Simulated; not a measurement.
# Cl12K4Mn2, a composed functional: a self-consistent calculation at fixed positions

Program: an electronic-structure code (development build), plane waves with its own PAW datasets. The cell is strained, with displaced atoms. It was generated, and needn't be a real material. It carries a charge of +2 e.

## Input

Lengths are in Å, energies in eV and positions fractional. Keys for the starting density, mixing and convergence are left out.

```yaml
crystal:
  lattice:
    - [-4.864184, 9.700183, 5.170313]
    - [4.967878, 0.144476, 4.985054]
    - [5.04431, 4.906132, 0.068045]
  atoms:
    - { symbol: Cl, position: [0.36439, 0.616933, 0.254356] }
    - { symbol: Cl, position: [0.865031, 0.092243, 0.235993] }
    - { symbol: Cl, position: [0.133338, 0.897292, 0.243022] }
    - { symbol: Cl, position: [0.618867, 0.426773, 0.214849] }
    - { symbol: Cl, position: [0.113428, 0.897742, 0.76993] }
    - { symbol: Cl, position: [0.59619, 0.336832, 0.762726] }
    - { symbol: Cl, position: [0.386104, 0.566317, 0.733544] }
    - { symbol: Cl, position: [0.845231, 0.15643, 0.766064] }
    - { symbol: Cl, position: [0.098704, 0.372458, 0.73904] }
    - { symbol: Cl, position: [0.633067, 0.856527, 0.736111] }
    - { symbol: Cl, position: [0.392935, 0.177205, 0.196486] }
    - { symbol: Cl, position: [0.89135, 0.658716, 0.233427] }
    - { symbol: K, position: [0.132615, 0.425241, 0.195683] }
    - { symbol: K, position: [0.639665, 0.860286, 0.250534] }
    - { symbol: K, position: [0.361481, 0.116294, 0.768892] }
    - { symbol: K, position: [0.873625, 0.600721, 0.762637] }
    - { symbol: Mn, position: [0.004657, 0.000945, 0.009312] }
    - { symbol: Mn, position: [0.515447, 0.498881, 0.986203] }
kpoints:
  mp_grid: { grid: [2, 3, 3], shift: [0.0, 0.5, 0.5] }
magnetization:
  spin_polarized: false
scf:
  occupations: { method: fermi_dirac }
  lower_state_search: "off"
hamiltonian:
  pseudopotentials: { kind: paw }
  xc: { exchange: { b88: 0.38, rpw86: 0.62 }, correlation: pbesol }
total_charge: 2
basis:
  ecutwfc: 420
```

## Result

- Free energy: -27203.7005 eV per cell, -1511.3167 eV per atom (its zero depends on the PAW datasets)
- Energy extrapolated to zero smearing: -27203.2524 eV per cell
- Valence electrons: 148
- k-points at the start of the run: 10
- Spin: not polarised

Electrons near each atom are the smooth valence density's integral over a sphere (radii in Å: Cl 1.28, K 1.40, Mn 1.40). The spheres may overlap, only waves up to 11 Å⁻¹ are summed, and the values aren't ionic charges.

| Atom | Electrons |
|---|---|
| Cl 1 | 6.02 |
| Cl 2 | 6.11 |
| Cl 3 | 6.06 |
| Cl 4 | 6.15 |
| Cl 5 | 6.12 |
| Cl 6 | 6.05 |
| Cl 7 | 6.06 |
| Cl 8 | 6.02 |
| Cl 9 | 6.09 |
| Cl 10 | 6.08 |
| Cl 11 | 6.11 |
| Cl 12 | 6.12 |
| K 13 | 7.78 |
| K 14 | 7.79 |
| K 15 | 7.79 |
| K 16 | 7.79 |
| Mn 17 | 14.40 |
| Mn 18 | 14.44 |

Long-wave Fourier components of the smooth valence density, as the integral over the cell of the density times exp(-iG·r), in electrons:

| h k l | d, Å | Re | Im |
|---|---|---|---|
| 1 0 0 | 11.445 | -0.38 | 2.02 |
| 0 1 1 | 6.044 | 7.81 | -5.62 |
| 0 1 0 | 5.928 | -3.83 | -0.65 |
| 1 0 1 | 5.860 | 0.22 | -2.34 |
| 1 1 1 | 5.805 | 30.3 | -1.63 |
| 2 0 0 | 5.723 | 26.3 | -3.08 |
| 0 0 1 | 5.698 | 34.7 | 1.16 |
| 1 -1 0 | 5.580 | 31.0 | -2.21 |
| 1 1 0 | 4.995 | 19.5 | 4.36 |
| 1 -1 -1 | 4.979 | 18.0 | -2.54 |
| 2 0 1 | 4.839 | 18.9 | -0.34 |
| 2 1 1 | 4.601 | 5.12 | 0.43 |
| 1 0 -1 | 4.576 | 2.01 | 1.60 |
| 2 -1 0 | 4.426 | -9.38 | 1.65 |

This state isn't known to be the ground state. Spin polarisation was switched off, and a magnetic state may lie much lower.
